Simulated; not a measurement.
# Ni2As2, PBE +U: a self-consistent calculation at fixed positions

Program: an electronic-structure code (development build), plane waves with its own PAW datasets. The cell is a known structure type with other elements put in, at an estimated volume. It was generated, and needn't be a real material.

## Input

Lengths are in Å, energies in eV and positions fractional. Keys for the starting density, mixing and convergence are left out.

```yaml
crystal:
  lattice:
    - [2.67530108, 2.67530108, 0.0]
    - [-2.67530108, 2.67530108, 0.0]
    - [0.0, 0.0, 5.35060216]
  atoms:
    - { symbol: Ni, position: [0.0, 0.0, 0.0], spin: 3.0 }
    - { symbol: Ni, position: [0.5, 0.5, 0.5], spin: 3.0 }
    - { symbol: As, position: [0.5, 0.0, 0.25] }
    - { symbol: As, position: [0.0, 0.5, 0.75] }
kpoints:
  mp_grid: { grid: [5, 5, 4], shift: [0.0, 0.0, 0.0] }
magnetization:
  spin_polarized: true
scf:
  occupations: { method: gaussian, width: 0.0465 }
hamiltonian:
  pseudopotentials: { kind: paw }
  xc: pbe
  hubbard:
    projectors: all-electron-ortho-atomic
    sites: [{ species: Ni, l: d, u_eff: 4.24 }]
basis:
  ecutwfc: 420
```

## Result

- Free energy: -21387.3650 eV per cell, -5346.8412 eV per atom (its zero depends on the PAW datasets)
- Energy extrapolated to zero smearing: -21387.3625 eV per cell
- Valence electrons: 66
- k-points at the start of the run: 51 (the crystal's symmetry wasn't imposed)
- Spin: collinear, with every site's spin moment under 0.01 μB

Electrons near each atom are the smooth valence density's integral over a sphere (radii in Å: Ni 1.38, As 1.40). The spheres may overlap, only waves up to 11 Å⁻¹ are summed, and the values aren't ionic charges.

| Atom | Electrons |
|---|---|
| Ni 1 | 17.89 |
| Ni 2 | 17.89 |
| As 3 | 14.09 |
| As 4 | 14.09 |

Long-wave Fourier components of the smooth valence density, as the integral over the cell of the density times exp(-iG·r), in electrons:

| h k l | d, Å | Re | Im |
|---|---|---|---|
| 0 1 1 | 3.089 | 27.7 | -20.3 |
| 0 1 -1 | 3.089 | 27.7 | 20.3 |
| 1 0 1 | 3.089 | 27.7 | 20.3 |
| 1 0 -1 | 3.089 | 27.7 | -20.3 |
| 1 -1 0 | 2.675 | 7.26 | 0.00 |
| 0 0 2 | 2.675 | 7.25 | 0.00 |
| 1 1 0 | 2.675 | 7.26 | 0.00 |
| 1 -1 2 | 1.892 | 33.6 | 0.00 |
| 1 -1 -2 | 1.892 | 33.6 | 0.00 |
| 2 0 0 | 1.892 | 33.6 | 0.00 |
| 0 2 0 | 1.892 | 33.6 | 0.00 |
| 1 1 2 | 1.892 | 33.6 | 0.00 |
| 1 1 -2 | 1.892 | 33.6 | 0.00 |
| 0 1 3 | 1.613 | 17.1 | 11.2 |

This state isn't known to be the ground state.
